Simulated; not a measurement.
# Nd2Cr2Sb2O2Co3TbGa2, PBE: a self-consistent calculation at fixed positions

Program: an electronic-structure code (development build), plane waves with its own PAW datasets. The cell is a stack of two films. It was generated, and needn't be a real material.

## Input

Lengths are in Å, energies in eV and positions fractional. Keys for the starting density, mixing and convergence are left out.

```yaml
crystal:
  lattice:
    - [4.051948, 0.08298, -0.064614]
    - [-0.182767, -8.768072, -0.025388]
    - [-0.191905, 0.034235, 11.805059]
  atoms:
    - { symbol: Nd, position: [0.735145, 0.41733, 0.262677] }
    - { symbol: Nd, position: [0.241508, 0.150138, 0.084173] }
    - { symbol: Cr, position: [0.227385, 0.781849, 0.262229] }
    - { symbol: Cr, position: [0.741259, 0.798257, 0.090189] }
    - { symbol: Sb, position: [0.747082, 0.956874, 0.250285] }
    - { symbol: Sb, position: [0.246503, 0.621108, 0.085245] }
    - { symbol: O, position: [0.238385, 0.279401, 0.257408] }
    - { symbol: O, position: [0.746446, 0.293896, 0.087494] }
    - { symbol: Co, position: [0.076031, 0.654508, 0.773467] }
    - { symbol: Co, position: [0.094138, 0.167731, 0.768254] }
    - { symbol: Co, position: [0.090914, 0.416266, 0.461449] }
    - { symbol: Tb, position: [0.594239, 0.912866, 0.459136] }
    - { symbol: Ga, position: [0.622398, 0.408018, 0.665626] }
    - { symbol: Ga, position: [0.555228, 0.906672, 0.866157] }
kpoints:
  mp_grid: { grid: [5, 2, 2], shift: [0.0, 0.5, 0.5] }
magnetization:
  spin_polarized: false
scf:
  occupations: { method: fermi_dirac }
  lower_state_search: "off"
hamiltonian:
  pseudopotentials: { kind: paw }
  xc: pbe
basis:
  ecutwfc: 420
```

## Result

- Free energy: -68389.9726 eV per cell, -4884.9980 eV per atom (its zero depends on the PAW datasets)
- Energy extrapolated to zero smearing: -68388.5338 eV per cell
- Valence electrons: 194
- k-points at the start of the run: 10
- Spin: not polarised

Electrons near each atom are the smooth valence density's integral over a sphere (radii in Å: Nd 1.40, Cr 1.40, Sb 1.40, O 0.95, Co 1.39, Tb 1.40, Ga 1.40). The spheres may overlap, only waves up to 11 Å⁻¹ are summed, and the values aren't ionic charges.

| Atom | Electrons |
|---|---|
| Nd 1 | 11.56 |
| Nd 2 | 11.49 |
| Cr 3 | 13.36 |
| Cr 4 | 13.45 |
| Sb 5 | 13.61 |
| Sb 6 | 13.28 |
| O 7 | 5.57 |
| O 8 | 5.57 |
| Co 9 | 15.79 |
| Co 10 | 15.84 |
| Co 11 | 15.98 |
| Tb 12 | 16.94 |
| Ga 13 | 11.52 |
| Ga 14 | 11.55 |

Long-wave Fourier components of the smooth valence density, as its integral over the cell times exp(-iG·r), in electrons:

| h k l | d, Å | Re | Im |
|---|---|---|---|
| 0 0 1 | 11.800 | 10.5 | -26.7 |
| 0 1 0 | 8.762 | 3.35 | 11.6 |
| 0 1 -1 | 7.058 | 0.92 | 19.1 |
| 0 1 1 | 7.012 | 21.0 | 5.76 |
| 0 0 2 | 5.900 | -31.6 | -8.16 |
| 0 1 -2 | 4.910 | 6.45 | -15.1 |
| 0 1 2 | 4.879 | -7.95 | 17.6 |
| 0 2 0 | 4.381 | -7.52 | 28.6 |
| 0 2 -1 | 4.116 | -57.7 | -36.4 |
| 0 2 1 | 4.098 | 3.84 | -35.7 |
| 1 0 0 | 4.048 | 8.48 | -3.35 |
| 0 0 3 | 3.933 | -26.2 | -39.4 |
| 1 0 -1 | 3.867 | -7.88 | -15.2 |
| 1 0 1 | 3.791 | 7.28 | 3.98 |

This state isn't known to be the ground state.
